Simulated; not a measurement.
# Co4Gd2, LDA: a self-consistent calculation at fixed positions

Program: an electronic-structure code (development build), plane waves with its own PAW datasets. The cell is a known structure type with other elements put in, at an estimated volume. It was generated, and needn't be a real material.

## Input

Lengths are in Å, energies in eV and positions fractional. Keys for the starting density, mixing and convergence are left out.

```yaml
crystal:
  lattice:
    - [-2.17398896, 3.42780162, 3.70161807]
    - [4.34797791, 0.0, 0.0]
    - [2.17398896, 3.42780162, -3.70161807]
  atoms:
    - { symbol: Co, position: [0.197, 0.162, 0.873] }
    - { symbol: Co, position: [0.627, 0.162, 0.303] }
    - { symbol: Co, position: [0.803, 0.838, 0.127] }
    - { symbol: Co, position: [0.373, 0.838, 0.697] }
    - { symbol: Gd, position: [0.782, 0.532, 0.718] }
    - { symbol: Gd, position: [0.218, 0.468, 0.282] }
kpoints:
  mp_grid: { grid: [4, 5, 4], shift: [0.0, 0.0, 0.0] }
magnetization:
  spin_polarized: false
scf:
  occupations: { method: tetrahedron }
  lower_state_search: "off"
hamiltonian:
  pseudopotentials: { kind: paw }
  xc: lda
basis:
  ecutwfc: 420
```

## Result

- Free energy: -38488.7645 eV per cell, -6414.7941 eV per atom (its zero depends on the PAW datasets)
- Valence electrons: 104
- k-points at the start of the run: 27
- Spin: not polarised

Electrons near each atom are the smooth valence density's integral over a sphere (radii in Å: Co 1.39, Gd 1.40). The spheres may overlap, only waves up to 11 Å⁻¹ are summed, and the values aren't ionic charges.

| Atom | Electrons |
|---|---|
| Co 1 | 16.53 |
| Co 2 | 16.53 |
| Co 3 | 16.53 |
| Co 4 | 16.53 |
| Gd 5 | 15.91 |
| Gd 6 | 15.91 |

Long-wave Fourier components of the smooth valence density, as its integral over the cell times exp(-iG·r), in electrons:

| h k l | d, Å | Re | Im |
|---|---|---|---|
| 0 0 1 | 5.030 | 5.47 | 0.00 |
| 1 0 0 | 5.030 | -5.47 | 0.00 |
| 0 1 0 | 3.749 | 4.91 | 0.00 |
| 1 -1 -1 | 3.749 | 4.91 | 0.00 |
| 1 0 -1 | 3.702 | -2.16 | 0.00 |
| 1 0 1 | 3.428 | 25.2 | 0.00 |
| 0 1 -1 | 2.607 | 16.2 | 0.00 |
| 1 1 0 | 2.607 | -16.2 | 0.00 |
| 1 -1 -2 | 2.607 | 16.2 | 0.00 |
| 2 -1 -1 | 2.607 | -16.2 | 0.00 |
| 0 1 2 | 2.530 | 39.1 | 0.00 |
| 1 1 1 | 2.530 | 39.1 | 0.00 |
| 1 -1 1 | 2.530 | 39.1 | 0.00 |
| 2 -1 0 | 2.530 | 39.1 | 0.00 |

This state isn't known to be the ground state.
